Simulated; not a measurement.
# K4Cl4O12, PBE: a self-consistent calculation at fixed positions

Program: an electronic-structure code (development build), plane waves with its own PAW datasets. The cell is disordered. It was generated, and needn't be a real material.

## Input

Lengths are in Å, energies in eV and positions fractional. Keys for the starting density, mixing and convergence are left out.

```yaml
crystal:
  lattice:
    - [8.498128, -0.12918, 0.83549]
    - [0.152304, 6.722584, 0.731506]
    - [-0.174667, -0.899198, 5.961226]
  atoms:
    - { symbol: K, position: [0.064301, 0.786647, 0.956841] }
    - { symbol: K, position: [0.816481, 0.780928, 0.491358] }
    - { symbol: K, position: [0.227368, 0.054701, 0.433442] }
    - { symbol: K, position: [0.580934, 0.370838, 0.256972] }
    - { symbol: Cl, position: [0.562859, 0.152098, 0.700641] }
    - { symbol: Cl, position: [0.226205, 0.491211, 0.299533] }
    - { symbol: Cl, position: [0.342415, 0.603221, 0.656202] }
    - { symbol: Cl, position: [0.405431, 0.715229, 0.059293] }
    - { symbol: O, position: [0.840791, 0.095839, 0.186711] }
    - { symbol: O, position: [0.292567, 0.081684, 0.878107] }
    - { symbol: O, position: [0.946482, 0.278505, 0.380128] }
    - { symbol: O, position: [0.058709, 0.505739, 0.590453] }
    - { symbol: O, position: [0.780862, 0.560849, 0.914815] }
    - { symbol: O, position: [0.142179, 0.250093, 0.046885] }
    - { symbol: O, position: [0.972414, 0.202889, 0.737815] }
    - { symbol: O, position: [0.902759, 0.471076, 0.164512] }
    - { symbol: O, position: [0.577906, 0.606392, 0.798385] }
    - { symbol: O, position: [0.5758, 0.95247, 0.278916] }
    - { symbol: O, position: [0.49039, 0.856765, 0.595926] }
    - { symbol: O, position: [0.454173, 0.028591, 0.054504] }
kpoints:
  mp_grid: { grid: [2, 3, 3], shift: [0.5, 0.5, 0.5] }
magnetization:
  spin_polarized: false
scf:
  occupations: { method: gaussian, width: 0.0182 }
  lower_state_search: "off"
hamiltonian:
  pseudopotentials: { kind: paw }
  xc: pbe
basis:
  ecutwfc: 420
```

## Result

- Free energy: -17236.2725 eV per cell, -861.8136 eV per atom (its zero depends on the PAW datasets)
- Energy extrapolated to zero smearing: -17236.2707 eV per cell
- Valence electrons: 136
- k-points at the start of the run: 9
- Spin: not polarised

Electrons near each atom are the smooth valence density's integral over a sphere (radii in Å: K 1.40, Cl 1.28, O 0.95). The spheres may overlap, only waves up to 11 Å⁻¹ are summed, and the values aren't ionic charges.

| Atom | Electrons |
|---|---|
| K 1 | 7.84 |
| K 2 | 7.83 |
| K 3 | 7.84 |
| K 4 | 7.84 |
| Cl 5 | 5.97 |
| Cl 6 | 6.02 |
| Cl 7 | 6.06 |
| Cl 8 | 6.05 |
| O 9 | 5.20 |
| O 10 | 5.25 |
| O 11 | 5.13 |
| O 12 | 5.24 |
| O 13 | 5.19 |
| O 14 | 5.16 |
| O 15 | 5.13 |
| O 16 | 5.21 |
| O 17 | 5.23 |
| O 18 | 5.23 |
| O 19 | 5.24 |
| O 20 | 5.26 |

Long-wave Fourier components of the smooth valence density, as the integral over the cell of the density times exp(-iG·r), in electrons:

| h k l | d, Å | Re | Im |
|---|---|---|---|
| 1 0 0 | 8.517 | -2.78 | -4.44 |
| 0 1 0 | 6.756 | 0.32 | -1.81 |
| 0 0 1 | 6.011 | 2.57 | -4.97 |
| 1 1 0 | 5.348 | -12.6 | -16.8 |
| 1 -1 0 | 5.240 | -9.55 | 5.68 |
| 1 0 1 | 5.084 | 3.70 | -6.03 |
| 1 0 -1 | 4.755 | -6.06 | 0.85 |
| 0 1 -1 | 4.591 | 10.7 | 1.15 |
| 0 1 1 | 4.397 | -11.3 | -1.55 |
| 2 0 0 | 4.259 | 12.9 | 2.39 |
| 1 -1 1 | 4.110 | 3.79 | -7.49 |
| 1 1 1 | 4.016 | 10.3 | -6.27 |
| 1 1 -1 | 3.975 | -0.95 | -6.68 |
| 1 -1 -1 | 3.807 | -4.49 | -17.8 |

This state isn't known to be the ground state.
